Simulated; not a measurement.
# Ag2Dy2, PBE: a self-consistent calculation at fixed positions

Program: an electronic-structure code (development build), plane waves with its own PAW datasets. The cell matches entry 1509295 of the Crystallography Open Database, at 1.034 times its volume per atom.

## Input

Lengths are in Å, energies in eV and positions fractional. Keys for the starting density, mixing and convergence are left out.

```yaml
crystal:
  lattice:
    - [3.66384683, 0.0, 3.66384683]
    - [0.0, 3.66384683, 0.0]
    - [3.66384683, 0.0, -3.66384683]
  atoms:
    - { symbol: Ag, position: [0.0, 0.0, 0.0] }
    - { symbol: Ag, position: [0.5, 0.0, 0.5] }
    - { symbol: Dy, position: [0.0, 0.5, 0.5], spin: 5.0 }
    - { symbol: Dy, position: [0.5, 0.5, 0.0], spin: 5.0 }
kpoints:
  mp_grid: { grid: [4, 5, 4], shift: [0.0, 0.0, 0.0] }
magnetization:
  spin_polarized: true
scf:
  occupations: { method: methfessel_paxton, width: 0.0142 }
hamiltonian:
  pseudopotentials: { kind: paw }
  xc: pbe
basis:
  ecutwfc: 420
```

## Result

- Free energy: -36393.1868 eV per cell, -9098.2967 eV per atom (its zero depends on the PAW datasets)
- Energy extrapolated to zero smearing: -36393.1869 eV per cell
- Valence electrons: 78
- k-points at the start of the run: 42 (the crystal's symmetry wasn't imposed)
- Spin: collinear
- Total spin moment of the cell: about 9.5 μB

Electrons near each atom are the smooth valence density's integral over a sphere (radii in Å: Ag 1.40, Dy 1.40). The spheres may overlap, only waves up to 11 Å⁻¹ are summed, and the values aren't ionic charges. The spin moments are the program's own, from other spheres that don't overlap.

| Atom | Electrons | Spin moment, μB |
|---|---|---|
| Ag 1 | 18.10 | 0.02 |
| Ag 2 | 18.10 | 0.02 |
| Dy 3 | 17.79 | 4.62 |
| Dy 4 | 17.79 | 4.62 |

Long-wave Fourier components of the smooth valence density, as its integral over the cell times exp(-iG·r), in electrons:

| h k l | d, Å | Re | Im |
|---|---|---|---|
| 0 1 0 | 3.664 | 0.15 | 0.00 |
| 1 0 1 | 3.664 | 0.19 | 0.00 |
| 1 0 -1 | 3.664 | 0.19 | 0.00 |
| 0 0 2 | 2.591 | 44.8 | 0.00 |
| 1 1 1 | 2.591 | 44.8 | 0.00 |
| 1 1 -1 | 2.591 | 44.8 | 0.00 |
| 1 -1 1 | 2.591 | 44.8 | 0.00 |
| 1 -1 -1 | 2.591 | 44.8 | 0.00 |
| 2 0 0 | 2.591 | 44.8 | 0.00 |
| 0 1 2 | 2.115 | -0.84 | 0.00 |
| 0 1 -2 | 2.115 | -0.84 | 0.00 |
| 2 1 0 | 2.115 | -0.84 | 0.00 |
| 2 -1 0 | 2.115 | -0.84 | 0.00 |
| 0 2 0 | 1.832 | 30.0 | 0.00 |

This state isn't known to be the ground state. An open f shell has many self-consistent states, and a run often ends in a higher one.
